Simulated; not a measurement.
# As4Nb5Rh4, RPBE: a self-consistent calculation at fixed positions

Program: an electronic-structure code (development build), plane waves with its own PAW datasets. The cell is a known structure type with other elements put in, at an estimated volume. It was generated, and needn't be a real material.

## Input

Lengths are in Å, energies in eV and positions fractional. Keys for the starting density, mixing and convergence are left out.

```yaml
crystal:
  lattice:
    - [0.0, 0.0, 3.807424]
    - [5.251295, -5.251295, 1.903712]
    - [5.251295, 5.251295, -1.903712]
  atoms:
    - { symbol: As, position: [0.24482, 0.82177, 0.31141] }
    - { symbol: As, position: [0.06659, 0.68859, 0.82177] }
    - { symbol: As, position: [0.75518, 0.17823, 0.68859] }
    - { symbol: As, position: [0.93341, 0.31141, 0.17823] }
    - { symbol: Nb, position: [0.38055, 0.92917, 0.69027] }
    - { symbol: Nb, position: [0.30972, 0.30973, 0.92917] }
    - { symbol: Nb, position: [0.61945, 0.07083, 0.30973] }
    - { symbol: Nb, position: [0.69028, 0.69027, 0.07083] }
    - { symbol: Rh, position: [0.11028, 0.29519, 0.51575] }
    - { symbol: Rh, position: [0.40547, 0.48425, 0.29519] }
    - { symbol: Rh, position: [0.88972, 0.70481, 0.48425] }
    - { symbol: Rh, position: [0.59453, 0.51575, 0.70481] }
    - { symbol: Nb, position: [0.0, 0.0, 0.0] }
kpoints:
  mp_grid: { grid: [5, 3, 3], shift: [0.0, 0.0, 0.0] }
magnetization:
  spin_polarized: false
scf:
  occupations: { method: fermi_dirac }
  lower_state_search: "off"
hamiltonian:
  pseudopotentials: { kind: paw }
  xc: rpbe
basis:
  ecutwfc: 420
```

## Result

- Free energy: -67892.0042 eV per cell, -5222.4619 eV per atom (its zero depends on the PAW datasets)
- Energy extrapolated to zero smearing: -67891.8486 eV per cell
- Valence electrons: 193
- k-points at the start of the run: 23
- Spin: not polarised

Electrons near each atom are the smooth valence density's integral over a sphere (radii in Å: As 1.40, Nb 1.40, Rh 1.40). The spheres may overlap, only waves up to 11 Å⁻¹ are summed, and the values aren't ionic charges.

| Atom | Electrons |
|---|---|
| As 1 | 14.64 |
| As 2 | 14.65 |
| As 3 | 14.64 |
| As 4 | 14.65 |
| Nb 5 | 11.29 |
| Nb 6 | 11.29 |
| Nb 7 | 11.29 |
| Nb 8 | 11.29 |
| Rh 9 | 16.44 |
| Rh 10 | 16.44 |
| Rh 11 | 16.44 |
| Rh 12 | 16.44 |
| Nb 13 | 11.47 |

Long-wave Fourier components of the smooth valence density, as its integral over the cell times exp(-iG·r), in electrons:

| h k l | d, Å | Re | Im |
|---|---|---|---|
| 0 0 1 | 7.426 | -14.4 | 0.00 |
| 0 1 0 | 7.426 | -14.4 | 0.00 |
| 0 1 1 | 5.251 | 4.47 | 0.00 |
| 0 1 -1 | 5.251 | 4.47 | 0.00 |
| 0 0 2 | 3.713 | -20.1 | 0.00 |
| 0 2 0 | 3.713 | -20.1 | 0.00 |
| 1 0 0 | 3.579 | 9.97 | 0.00 |
| 1 0 -1 | 3.579 | 9.97 | 0.00 |
| 1 1 0 | 3.579 | 9.97 | 0.00 |
| 1 1 -1 | 3.579 | 9.97 | 0.00 |
| 0 1 2 | 3.321 | -11.2 | 0.00 |
| 0 1 -2 | 3.321 | 22.4 | 0.00 |
| 0 2 1 | 3.321 | 22.4 | 0.00 |
| 0 2 -1 | 3.321 | -11.2 | 0.00 |

This state isn't known to be the ground state.
